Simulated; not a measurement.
# Dy2Ge6, r2SCAN: a self-consistent calculation at fixed positions

Program: an electronic-structure code (development build), plane waves with its own PAW datasets. The cell is strained, with displaced atoms. It was generated, and needn't be a real material.

## Input

Lengths are in Å, energies in eV and positions fractional. Keys for the starting density, mixing and convergence are left out.

```yaml
crystal:
  lattice:
    - [4.02562, 0.177051, -0.112687]
    - [1.559014, -10.322865, -0.108025]
    - [0.109257, -0.01955, -4.147916]
  atoms:
    - { symbol: Dy, position: [0.422741, 0.186694, 0.777495] }
    - { symbol: Dy, position: [0.582251, 0.83596, 0.262414] }
    - { symbol: Ge, position: [0.023985, 0.917407, 0.733309] }
    - { symbol: Ge, position: [0.979277, 0.071086, 0.214276] }
    - { symbol: Ge, position: [0.816284, 0.395421, 0.801479] }
    - { symbol: Ge, position: [0.176455, 0.608378, 0.273235] }
    - { symbol: Ge, position: [0.70212, 0.62741, 0.799032] }
    - { symbol: Ge, position: [0.255228, 0.408699, 0.264675] }
kpoints:
  mp_grid: { grid: [5, 2, 4], shift: [0.0, 0.0, 0.0] }
magnetization:
  spin_polarized: true
scf:
  occupations: { method: fermi_dirac }
hamiltonian:
  pseudopotentials: { kind: paw }
  xc: r2scan
basis:
  ecutwfc: 500
```

## Result

- Free energy: -47055.6574 eV per cell, -5881.9572 eV per atom (its zero depends on the PAW datasets)
- Energy extrapolated to zero smearing: -47055.5619 eV per cell
- Valence electrons: 124
- k-points at the start of the run: 22
- Spin: collinear
- Total spin moment of the cell: about 9.7 μB

Electrons near each atom are the smooth valence density's integral over a sphere (radii in Å: Dy 1.40, Ge 1.40). The spheres may overlap, only waves up to 11 Å⁻¹ are summed, and the values aren't ionic charges. The spin moments are the program's own, from other spheres that don't overlap.

| Atom | Electrons | Spin moment, μB |
|---|---|---|
| Dy 1 | 17.78 | 4.79 |
| Dy 2 | 17.80 | 4.82 |
| Ge 3 | 13.01 | -0.02 |
| Ge 4 | 13.03 | -0.02 |
| Ge 5 | 12.97 | 0.00 |
| Ge 6 | 13.20 | 0.00 |
| Ge 7 | 12.91 | 0.00 |
| Ge 8 | 13.24 | 0.00 |

Long-wave Fourier components of the smooth valence density, as its integral over the cell times exp(-iG·r), in electrons:

| h k l | d, Å | Re | Im |
|---|---|---|---|
| 0 1 0 | 10.381 | -0.82 | 2.25 |
| 0 2 0 | 5.190 | 4.46 | 2.63 |
| 0 0 1 | 4.143 | 7.12 | -0.97 |
| 1 0 0 | 4.003 | 1.69 | -0.10 |
| 1 1 0 | 3.874 | -9.32 | 2.46 |
| 0 1 1 | 3.866 | 14.1 | -5.17 |
| 0 1 -1 | 3.830 | -16.7 | -5.16 |
| 1 -1 0 | 3.610 | 14.7 | 2.58 |
| 0 3 0 | 3.460 | -5.81 | 2.41 |
| 1 2 0 | 3.344 | 20.4 | -1.51 |
| 0 2 1 | 3.259 | 3.95 | -12.7 |
| 0 2 -1 | 3.217 | -4.30 | 3.41 |
| 1 -2 0 | 3.020 | 32.2 | -3.79 |
| 1 0 1 | 2.957 | -20.8 | 3.81 |

A later search on this cell and these settings reached a state 1.2 meV per atom lower, so the state above isn't the ground state. An open f shell has many self-consistent states, and a run often ends in a higher one.
